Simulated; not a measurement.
# Ge2Sn2Yb, r2SCAN: a self-consistent calculation at fixed positions

Program: an electronic-structure code (development build), plane waves with its own PAW datasets. The cell is a known structure type with other elements put in, at an estimated volume. It was generated, and needn't be a real material.

## Input

Lengths are in Å, energies in eV and positions fractional. Keys for the starting density, mixing and convergence are left out.

```yaml
crystal:
  lattice:
    - [0.0, 4.412376, 0.0]
    - [4.412376, 0.0, 0.0]
    - [2.206188, 2.206188, -5.969891]
  atoms:
    - { symbol: Ge, position: [0.3863, 0.3863, 0.2274] }
    - { symbol: Ge, position: [0.6137, 0.6137, 0.7726] }
    - { symbol: Sn, position: [0.75, 0.25, 0.5] }
    - { symbol: Sn, position: [0.25, 0.75, 0.5] }
    - { symbol: Yb, position: [0.0, 0.0, 0.0] }
kpoints:
  mp_grid: { grid: [4, 4, 3], shift: [0.0, 0.0, 0.0] }
magnetization:
  spin_polarized: false
scf:
  occupations: { method: fermi_dirac }
  lower_state_search: standard
hamiltonian:
  pseudopotentials: { kind: paw }
  xc: r2scan
basis:
  ecutwfc: 500
```

## Result

- Free energy: -34488.3488 eV per cell, -6897.6698 eV per atom (its zero depends on the PAW datasets)
- Energy extrapolated to zero smearing: -34488.2937 eV per cell
- Valence electrons: 80
- k-points at the start of the run: 17
- Spin: not polarised

Electrons near each atom are the smooth valence density's integral over a sphere (radii in Å: Ge 1.40, Sn 1.40, Yb 1.40). The spheres may overlap, only waves up to 11 Å⁻¹ are summed, and the values aren't ionic charges.

| Atom | Electrons |
|---|---|
| Ge 1 | 12.99 |
| Ge 2 | 12.99 |
| Sn 3 | 12.35 |
| Sn 4 | 12.35 |
| Yb 5 | 21.90 |

Long-wave Fourier components of the smooth valence density, as its integral over the cell times exp(-iG·r), in electrons:

| h k l | d, Å | Re | Im |
|---|---|---|---|
| 0 0 1 | 5.970 | 1.05 | 0.00 |
| 0 1 0 | 4.139 | 2.02 | 0.00 |
| 0 1 1 | 4.139 | 2.03 | 0.00 |
| 1 0 0 | 4.139 | 2.02 | 0.00 |
| 1 0 1 | 4.139 | 2.03 | 0.00 |
| 1 1 1 | 3.120 | 19.7 | 0.00 |
| 1 -1 0 | 3.120 | 19.7 | 0.00 |
| 0 0 2 | 2.985 | 14.1 | 0.00 |
| 0 1 2 | 2.955 | 26.7 | 0.00 |
| 0 1 -1 | 2.955 | 26.8 | 0.00 |
| 1 0 2 | 2.955 | 26.7 | 0.00 |
| 1 0 -1 | 2.955 | 26.8 | 0.00 |
| 1 1 0 | 2.765 | 33.4 | 0.00 |
| 1 1 2 | 2.765 | 33.4 | 0.00 |

This state isn't known to be the ground state.
